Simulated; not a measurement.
# Rb4Mn2Na2O8, r2SCAN: a self-consistent calculation at fixed positions

Program: an electronic-structure code (development build), plane waves with its own PAW datasets. The cell is strained, with displaced atoms. It was generated, and needn't be a real material.

## Input

Lengths are in Å, energies in eV and positions fractional. Keys for the starting density, mixing and convergence are left out.

```yaml
crystal:
  lattice:
    - [5.899709, 0.012309, 0.009852]
    - [0.012464, 5.972096, -0.004887]
    - [-0.294301, -0.007131, 7.968886]
  atoms:
    - { symbol: Rb, position: [0.299527, 0.251404, 0.500984] }
    - { symbol: Rb, position: [0.705925, 0.750402, 0.491875] }
    - { symbol: Rb, position: [0.847029, 0.253191, 0.815249] }
    - { symbol: Rb, position: [0.136503, 0.756227, 0.180726] }
    - { symbol: Mn, position: [0.783721, 0.24376, 0.251932] }
    - { symbol: Mn, position: [0.213998, 0.747283, 0.735907] }
    - { symbol: Na, position: [0.357976, 0.243274, 0.030207] }
    - { symbol: Na, position: [0.632218, 0.752631, 0.968042] }
    - { symbol: O, position: [0.786009, 0.267157, 0.464699] }
    - { symbol: O, position: [0.205779, 0.751776, 0.534072] }
    - { symbol: O, position: [0.042585, 0.258651, 0.183934] }
    - { symbol: O, position: [0.954936, 0.750772, 0.821014] }
    - { symbol: O, position: [0.62305, 0.017628, 0.164864] }
    - { symbol: O, position: [0.350662, 0.528394, 0.823282] }
    - { symbol: O, position: [0.367937, 0.969489, 0.810242] }
    - { symbol: O, position: [0.627308, 0.474196, 0.184687] }
kpoints:
  mp_grid: { grid: [3, 3, 3], shift: [0.5, 0.5, 0.5] }
magnetization:
  spin_polarized: false
scf:
  occupations: { method: fermi_dirac, width: 0.0575 }
  lower_state_search: "off"
hamiltonian:
  pseudopotentials: { kind: paw }
  xc: r2scan
basis:
  ecutwfc: 500
```

## Result

- Free energy: -28452.6630 eV per cell, -1778.2914 eV per atom (its zero depends on the PAW datasets)
- Energy extrapolated to zero smearing: -28452.5369 eV per cell
- Valence electrons: 132
- k-points at the start of the run: 14
- Spin: not polarised

Electrons near each atom are the smooth valence density's integral over a sphere (radii in Å: Rb 1.40, Mn 1.40, Na 1.40, O 0.95). The spheres may overlap, only waves up to 11 Å⁻¹ are summed, and the values aren't ionic charges.

| Atom | Electrons |
|---|---|
| Rb 1 | 7.48 |
| Rb 2 | 7.48 |
| Rb 3 | 7.47 |
| Rb 4 | 7.47 |
| Mn 5 | 17.09 |
| Mn 6 | 17.68 |
| Na 7 | 8.44 |
| Na 8 | 8.47 |
| O 9 | 5.68 |
| O 10 | 5.77 |
| O 11 | 5.75 |
| O 12 | 5.70 |
| O 13 | 5.65 |
| O 14 | 5.71 |
| O 15 | 5.69 |
| O 16 | 5.66 |

Long-wave Fourier components of the smooth valence density, as its integral over the cell times exp(-iG·r), in electrons:

| h k l | d, Å | Re | Im |
|---|---|---|---|
| 0 0 1 | 7.969 | 9.50 | -0.10 |
| 0 1 0 | 5.972 | 0.06 | 0.58 |
| 1 0 0 | 5.896 | -1.75 | -0.26 |
| 1 0 -1 | 4.822 | -35.6 | 0.44 |
| 0 1 -1 | 4.783 | 32.8 | -0.31 |
| 0 1 1 | 4.775 | -30.4 | -0.65 |
| 1 0 1 | 4.662 | 19.6 | 0.90 |
| 1 1 0 | 4.204 | 18.7 | 0.60 |
| 1 -1 0 | 4.187 | -20.9 | -0.44 |
| 0 0 2 | 3.985 | -16.2 | -1.69 |
| 1 1 -1 | 3.760 | -3.50 | 0.23 |
| 1 -1 -1 | 3.744 | 3.01 | 3.08 |
| 1 1 1 | 3.679 | -14.0 | 0.73 |
| 1 -1 1 | 3.671 | 12.0 | 0.29 |

This state isn't known to be the ground state.
